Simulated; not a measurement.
# SmCo5, PBE: a self-consistent calculation at fixed positions

Program: an electronic-structure code (development build), plane waves with its own PAW datasets. The cell is strained, with displaced atoms. It was generated, and needn't be a real material.

## Input

Lengths are in Å, energies in eV and positions fractional. Keys for the starting density, mixing and convergence are left out.

```yaml
crystal:
  lattice:
    - [4.925665, -0.045608, -0.031434]
    - [-2.50233, 4.406662, -0.017525]
    - [-0.024911, -0.030419, 3.976541]
  atoms:
    - { symbol: Sm, position: [0.996879, 0.986326, 0.020506] }
    - { symbol: Co, position: [0.361434, 0.700183, 0.035162] }
    - { symbol: Co, position: [0.702752, 0.349869, 0.984361] }
    - { symbol: Co, position: [0.538638, 0.996279, 0.473279] }
    - { symbol: Co, position: [0.457612, 0.405073, 0.440978] }
    - { symbol: Co, position: [0.035293, 0.537328, 0.532367] }
kpoints:
  mp_grid: { grid: [4, 4, 5], shift: [0.0, 0.0, 0.0] }
magnetization:
  spin_polarized: true
scf:
  occupations: { method: fermi_dirac }
hamiltonian:
  pseudopotentials: { kind: paw }
  xc: pbe
basis:
  ecutwfc: 420
```

## Result

- Free energy: -33874.7197 eV per cell, -5645.7866 eV per atom (its zero depends on the PAW datasets)
- Energy extrapolated to zero smearing: -33874.5238 eV per cell
- Valence electrons: 101
- k-points at the start of the run: 42
- Spin: collinear
- Total spin moment of the cell: about 2.0 μB

Electrons near each atom are the smooth valence density's integral over a sphere (radii in Å: Sm 1.40, Co 1.39). The spheres may overlap, only waves up to 11 Å⁻¹ are summed, and the values aren't ionic charges. The spin moments are the program's own, from other spheres that don't overlap.

| Atom | Electrons | Spin moment, μB |
|---|---|---|
| Sm 1 | 13.90 | -5.43 |
| Co 2 | 16.93 | 1.62 |
| Co 3 | 16.85 | 1.65 |
| Co 4 | 16.97 | 1.60 |
| Co 5 | 16.81 | 1.63 |
| Co 6 | 16.82 | 1.65 |

Long-wave Fourier components of the smooth valence density, as its integral over the cell times exp(-iG·r), in electrons:

| h k l | d, Å | Re | Im |
|---|---|---|---|
| 0 1 0 | 4.383 | -13.2 | -1.40 |
| 1 -1 0 | 4.328 | -19.8 | -1.12 |
| 1 0 0 | 4.260 | -16.0 | -0.52 |
| 0 0 1 | 3.976 | -2.23 | -7.80 |
| 0 1 -1 | 2.968 | 6.09 | 7.48 |
| 1 0 -1 | 2.934 | 11.6 | -3.64 |
| 1 -1 -1 | 2.933 | 5.27 | 5.71 |
| 1 -1 1 | 2.922 | 9.93 | -4.60 |
| 0 1 1 | 2.922 | 7.18 | 3.88 |
| 1 0 1 | 2.880 | 4.73 | 14.5 |
| 1 -2 0 | 2.534 | 22.8 | 16.6 |
| 1 1 0 | 2.493 | 14.3 | 8.77 |
| 2 -1 0 | 2.462 | 16.2 | -8.09 |
| 0 2 0 | 2.192 | 17.5 | 10.1 |

This state isn't known to be the ground state. An open f shell has many self-consistent states, and a run often ends in a higher one.
